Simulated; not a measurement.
# OsInSr2O6, PBE: a self-consistent calculation at fixed positions

Program: an electronic-structure code (development build), plane waves with its own PAW datasets. The cell is a known structure type with other elements put in, at an estimated volume. It was generated, and needn't be a real material.

## Input

Lengths are in Å, energies in eV and positions fractional. Keys for the starting density, mixing and convergence are left out.

```yaml
crystal:
  lattice:
    - [0.0, 4.08906192, 4.08906192]
    - [4.08906192, 0.0, 4.08906192]
    - [4.08906192, 4.08906192, 0.0]
  atoms:
    - { symbol: Os, position: [0.0, 0.0, 0.0], spin: 3.0 }
    - { symbol: In, position: [0.5, 0.5, 0.5] }
    - { symbol: Sr, position: [0.25, 0.25, 0.25] }
    - { symbol: Sr, position: [0.75, 0.75, 0.75] }
    - { symbol: O, position: [0.764119258, 0.235880742, 0.235880742] }
    - { symbol: O, position: [0.235880742, 0.764119258, 0.764119258] }
    - { symbol: O, position: [0.235880742, 0.764119258, 0.235880742] }
    - { symbol: O, position: [0.764119258, 0.235880742, 0.764119258] }
    - { symbol: O, position: [0.235880742, 0.235880742, 0.764119258] }
    - { symbol: O, position: [0.764119258, 0.764119258, 0.235880742] }
kpoints:
  mp_grid: { grid: [4, 4, 4], shift: [0.0, 0.0, 0.0] }
magnetization:
  spin_polarized: true
scf:
  occupations: { method: fermi_dirac, width: 0.0419 }
hamiltonian:
  pseudopotentials: { kind: paw }
  xc: pbe
basis:
  ecutwfc: 420
```

## Result

- Free energy: -27479.4311 eV per cell, -2747.9431 eV per atom (its zero depends on the PAW datasets)
- Energy extrapolated to zero smearing: -27479.4307 eV per cell
- Valence electrons: 85
- k-points at the start of the run: 8
- Spin: collinear
- Total spin moment of the cell: about 3.0 μB

Electrons near each atom are the smooth valence density's integral over a sphere (radii in Å: Os 1.40, In 1.40, Sr 1.40, O 0.95). The spheres may overlap, only waves up to 11 Å⁻¹ are summed, and the values aren't ionic charges. The spin moments are the program's own, from other spheres that don't overlap.

| Atom | Electrons | Spin moment, μB |
|---|---|---|
| Os 1 | 15.77 | 1.28 |
| In 2 | 11.65 | 0.00 |
| Sr 3 | 7.97 | 0.01 |
| Sr 4 | 7.97 | 0.01 |
| O 5 | 5.73 | 0.12 |
| O 6 | 5.73 | 0.12 |
| O 7 | 5.73 | 0.12 |
| O 8 | 5.73 | 0.12 |
| O 9 | 5.73 | 0.12 |
| O 10 | 5.73 | 0.12 |

Long-wave Fourier components of the smooth valence density, as the integral over the cell of the density times exp(-iG·r), in electrons:

| h k l | d, Å | Re | Im |
|---|---|---|---|
| 0 0 1 | 4.722 | 5.12 | 0.00 |
| 0 1 0 | 4.722 | 5.12 | 0.00 |
| 1 0 0 | 4.722 | 5.12 | 0.00 |
| 1 1 1 | 4.722 | 5.12 | 0.00 |
| 0 1 1 | 4.089 | 18.7 | 0.00 |
| 1 0 1 | 4.089 | 18.7 | 0.00 |
| 1 1 0 | 4.089 | 18.7 | 0.00 |
| 0 1 -1 | 2.891 | 16.0 | 0.00 |
| 1 0 -1 | 2.891 | 16.0 | 0.00 |
| 1 1 2 | 2.891 | 16.0 | 0.00 |
| 1 2 1 | 2.891 | 16.0 | 0.00 |
| 1 -1 0 | 2.891 | 16.0 | 0.00 |
| 2 1 1 | 2.891 | 16.0 | 0.00 |
| 0 1 2 | 2.466 | 0.17 | 0.00 |

This state isn't known to be the ground state.
